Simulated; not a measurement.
# Pr2Cs2Cd2Se5Ge, PBE: a self-consistent calculation at fixed positions

Program: an electronic-structure code (development build), plane waves with its own PAW datasets. The cell is a crystal's, with a point defect. It was generated, and needn't be a real material.

## Input

Lengths are in Å, energies in eV and positions fractional. Keys for the starting density, mixing and convergence are left out.

```yaml
crystal:
  lattice:
    - [4.322829, -0.01112, -0.002142]
    - [2.181516, -7.844913, -0.001043]
    - [0.005582, 4.1e-05, -11.260208]
  atoms:
    - { symbol: Pr, position: [0.044561, 0.004708, 0.014991] }
    - { symbol: Pr, position: [0.013903, 0.999579, 0.50183] }
    - { symbol: Cs, position: [0.77542, 0.485102, 0.738261] }
    - { symbol: Cs, position: [0.263034, 0.485199, 0.246635] }
    - { symbol: Cd, position: [0.43507, 0.08692, 0.755682] }
    - { symbol: Cd, position: [0.495692, 0.924256, 0.249205] }
    - { symbol: Se, position: [0.073109, 0.86929, 0.748005] }
    - { symbol: Se, position: [0.922126, 0.134567, 0.228427] }
    - { symbol: Se, position: [0.388307, 0.249897, 0.946474] }
    - { symbol: Se, position: [0.618282, 0.799799, 0.452646] }
    - { symbol: Se, position: [0.650412, 0.751763, 0.059609] }
    - { symbol: Ge, position: [0.372178, 0.256585, 0.557339] }
kpoints:
  mp_grid: { grid: [4, 3, 2], shift: [0.5, 0.5, 0.0] }
magnetization:
  spin_polarized: false
scf:
  occupations: { method: fermi_dirac }
  lower_state_search: "off"
hamiltonian:
  pseudopotentials: { kind: paw }
  xc: pbe
basis:
  ecutwfc: 420
```

## Result

- Free energy: -73370.8254 eV per cell, -6114.2354 eV per atom (its zero depends on the PAW datasets)
- Energy extrapolated to zero smearing: -73370.3728 eV per cell
- Valence electrons: 178
- k-points at the start of the run: 12
- Spin: not polarised

Electrons near each atom are the smooth valence density's integral over a sphere (radii in Å: Pr 1.40, Cs 1.40, Cd 1.40, Se 1.40, Ge 1.40). The spheres may overlap, only waves up to 11 Å⁻¹ are summed, and the values aren't ionic charges.

| Atom | Electrons |
|---|---|
| Pr 1 | 10.46 |
| Pr 2 | 10.49 |
| Cs 3 | 6.71 |
| Cs 4 | 6.69 |
| Cd 5 | 18.88 |
| Cd 6 | 18.90 |
| Se 7 | 15.03 |
| Se 8 | 15.16 |
| Se 9 | 15.09 |
| Se 10 | 15.19 |
| Se 11 | 15.06 |
| Ge 12 | 12.83 |

Long-wave Fourier components of the smooth valence density, as its integral over the cell times exp(-iG·r), in electrons:

| h k l | d, Å | Re | Im |
|---|---|---|---|
| 0 0 1 | 11.260 | 3.76 | -1.11 |
| 0 1 0 | 7.839 | 64.6 | -1.98 |
| 0 1 -1 | 6.434 | -16.4 | -1.01 |
| 0 1 1 | 6.434 | 13.3 | -6.32 |
| 0 0 2 | 5.630 | -13.2 | -7.48 |
| 0 1 -2 | 4.573 | -16.3 | 2.73 |
| 0 1 2 | 4.573 | -14.8 | 2.49 |
| 1 1 0 | 4.173 | -28.4 | -4.33 |
| 1 0 0 | 4.162 | -26.5 | -6.67 |
| 0 2 0 | 3.920 | -8.69 | 8.70 |
| 1 1 1 | 3.914 | -19.2 | -1.97 |
| 1 1 -1 | 3.912 | 20.9 | -0.18 |
| 1 0 1 | 3.905 | 20.3 | 1.46 |
| 1 0 -1 | 3.902 | -19.2 | -1.67 |

This state isn't known to be the ground state.
